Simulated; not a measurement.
# Mn2Nb2F12, BLYP: a self-consistent calculation at fixed positions

Program: an electronic-structure code (development build), plane waves with its own PAW datasets. The cell is a slab in vacuum. It was generated, and needn't be a real material.

## Input

Lengths are in Å, energies in eV and positions fractional. Keys for the starting density, mixing and convergence are left out.

```yaml
crystal:
  lattice:
    - [5.598791, 0.0, 0.0]
    - [-0.149872, 5.238888, 0.0]
    - [0.0, 0.0, 15.040971]
  atoms:
    - { symbol: Mn, position: [0.192221, 0.871082, 0.185878] }
    - { symbol: Mn, position: [0.740326, 0.401169, 0.446251] }
    - { symbol: Nb, position: [0.691412, 0.370333, 0.183849] }
    - { symbol: Nb, position: [0.244409, 0.905842, 0.445741] }
    - { symbol: F, position: [0.159365, 0.955782, 0.048078] }
    - { symbol: F, position: [0.721238, 0.489997, 0.309935] }
    - { symbol: F, position: [0.885177, 0.077518, 0.211728] }
    - { symbol: F, position: [0.442635, 0.617486, 0.472707] }
    - { symbol: F, position: [0.971324, 0.566788, 0.160784] }
    - { symbol: F, position: [0.530826, 0.089551, 0.420461] }
    - { symbol: F, position: [0.655123, 0.261054, 0.058078] }
    - { symbol: F, position: [0.220964, 0.782884, 0.319565] }
    - { symbol: F, position: [0.490098, 0.660742, 0.156419] }
    - { symbol: F, position: [0.041992, 0.19359, 0.4191] }
    - { symbol: F, position: [0.40337, 0.183776, 0.211545] }
    - { symbol: F, position: [0.953743, 0.716317, 0.471699] }
kpoints:
  mp_grid: { grid: [3, 4, 1], shift: [0.5, 0.5, 0.0] }
magnetization:
  spin_polarized: false
scf:
  occupations: { method: fermi_dirac, width: 0.0445 }
  lower_state_search: "off"
hamiltonian:
  pseudopotentials: { kind: paw }
  xc: blyp
basis:
  ecutwfc: 420
```

## Result

- Free energy: -26676.2139 eV per cell, -1667.2634 eV per atom (its zero depends on the PAW datasets)
- Energy extrapolated to zero smearing: -26676.1510 eV per cell
- Valence electrons: 140
- k-points at the start of the run: 6
- Spin: not polarised

Electrons near each atom are the smooth valence density's integral over a sphere (radii in Å: Mn 1.40, Nb 1.40, F 0.96). The spheres may overlap, only waves up to 11 Å⁻¹ are summed, and the values aren't ionic charges.

| Atom | Electrons |
|---|---|
| Mn 1 | 14.36 |
| Mn 2 | 14.35 |
| Nb 3 | 11.97 |
| Nb 4 | 11.95 |
| F 5 | 6.56 |
| F 6 | 6.72 |
| F 7 | 6.73 |
| F 8 | 6.74 |
| F 9 | 6.76 |
| F 10 | 6.78 |
| F 11 | 6.63 |
| F 12 | 6.71 |
| F 13 | 6.72 |
| F 14 | 6.74 |
| F 15 | 6.77 |
| F 16 | 6.76 |

Long-wave Fourier components of the smooth valence density, as the integral over the cell of the density times exp(-iG·r), in electrons:

| h k l | d, Å | Re | Im |
|---|---|---|---|
| 0 0 1 | 15.041 | -21.9 | -85.5 |
| 0 0 2 | 7.521 | 6.45 | -3.27 |
| 1 0 0 | 5.596 | 0.00 | 0.43 |
| 1 0 1 | 5.245 | -0.04 | -2.76 |
| 1 0 -1 | 5.245 | 0.75 | -2.34 |
| 0 1 0 | 5.239 | 1.12 | 1.85 |
| 0 0 3 | 5.014 | -46.5 | -29.7 |
| 0 1 1 | 4.947 | 7.21 | -5.14 |
| 0 1 -1 | 4.947 | 6.41 | -2.90 |
| 1 0 2 | 4.490 | -2.49 | 2.33 |
| 1 0 -2 | 4.490 | 0.90 | 2.23 |
| 0 1 2 | 4.299 | 2.46 | -1.83 |
| 0 1 -2 | 4.299 | -3.01 | -0.14 |
| 1 -1 0 | 3.880 | -24.7 | -48.9 |

This state isn't known to be the ground state. Spin polarisation was switched off, and a magnetic state may lie much lower.
